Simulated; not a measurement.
# Ge2Au2Y2, PBEsol: a self-consistent calculation at fixed positions

Program: an electronic-structure code (development build), plane waves with its own PAW datasets. The cell is a known structure type with other elements put in, at an estimated volume, with no exact symmetry. It was generated, and needn't be a real material.

## Input

Lengths are in Å, energies in eV and positions fractional. Keys for the starting density, mixing and convergence are left out.

```yaml
crystal:
  lattice:
    - [2.16677157, 3.80082946, -0.06350021]
    - [-2.21945264, 3.83124508, -0.01506605]
    - [-0.08026943, -0.07517494, 7.46990366]
  atoms:
    - { symbol: Ge, position: [0.315107, 0.341315, 0.813361] }
    - { symbol: Ge, position: [0.66613, 0.618484, 0.361256] }
    - { symbol: Au, position: [0.339376, 0.326738, 0.271365] }
    - { symbol: Au, position: [0.655087, 0.657069, 0.720322] }
    - { symbol: "Y", position: [0.030277, 0.987578, 0.02082] }
    - { symbol: "Y", position: [0.963038, 0.968739, 0.521654] }
kpoints:
  mp_grid: { grid: [5, 5, 3], shift: [0.5, 0.5, 0.0] }
magnetization:
  spin_polarized: false
scf:
  occupations: { method: fermi_dirac }
  lower_state_search: "off"
hamiltonian:
  pseudopotentials: { kind: paw }
  xc: pbesol
basis:
  ecutwfc: 420
```

## Result

- Free energy: -42116.0774 eV per cell, -7019.3462 eV per atom (its zero depends on the PAW datasets)
- Energy extrapolated to zero smearing: -42116.0594 eV per cell
- Valence electrons: 88
- k-points at the start of the run: 38
- Spin: not polarised

Electrons near each atom are the smooth valence density's integral over a sphere (radii in Å: Ge 1.40, Au 1.40, Y 1.40). The spheres may overlap, only waves up to 11 Å⁻¹ are summed, and the values aren't ionic charges.

| Atom | Electrons |
|---|---|
| Ge 1 | 13.09 |
| Ge 2 | 13.26 |
| Au 3 | 17.99 |
| Au 4 | 18.07 |
| Y 5 | 8.77 |
| Y 6 | 9.02 |

Long-wave Fourier components of the smooth valence density, as the integral over the cell of the density times exp(-iG·r), in electrons:

| h k l | d, Å | Re | Im |
|---|---|---|---|
| 0 0 1 | 7.467 | -8.94 | 1.94 |
| 0 1 0 | 3.825 | -15.0 | -0.70 |
| 1 1 0 | 3.815 | -8.16 | -0.34 |
| 1 0 0 | 3.779 | -12.1 | -0.58 |
| 0 0 2 | 3.734 | -22.9 | 13.7 |
| 1 1 -1 | 3.426 | -5.37 | 9.49 |
| 0 1 1 | 3.417 | -3.85 | -9.53 |
| 1 0 -1 | 3.412 | 10.1 | -12.5 |
| 0 1 -1 | 3.393 | 13.5 | -8.71 |
| 1 1 1 | 3.369 | 8.09 | 5.44 |
| 1 0 1 | 3.333 | -1.96 | -12.5 |
| 1 1 -2 | 2.696 | 23.3 | 5.66 |
| 1 0 -2 | 2.696 | 19.0 | 13.9 |
| 0 1 2 | 2.684 | 28.7 | -5.40 |

This state isn't known to be the ground state.
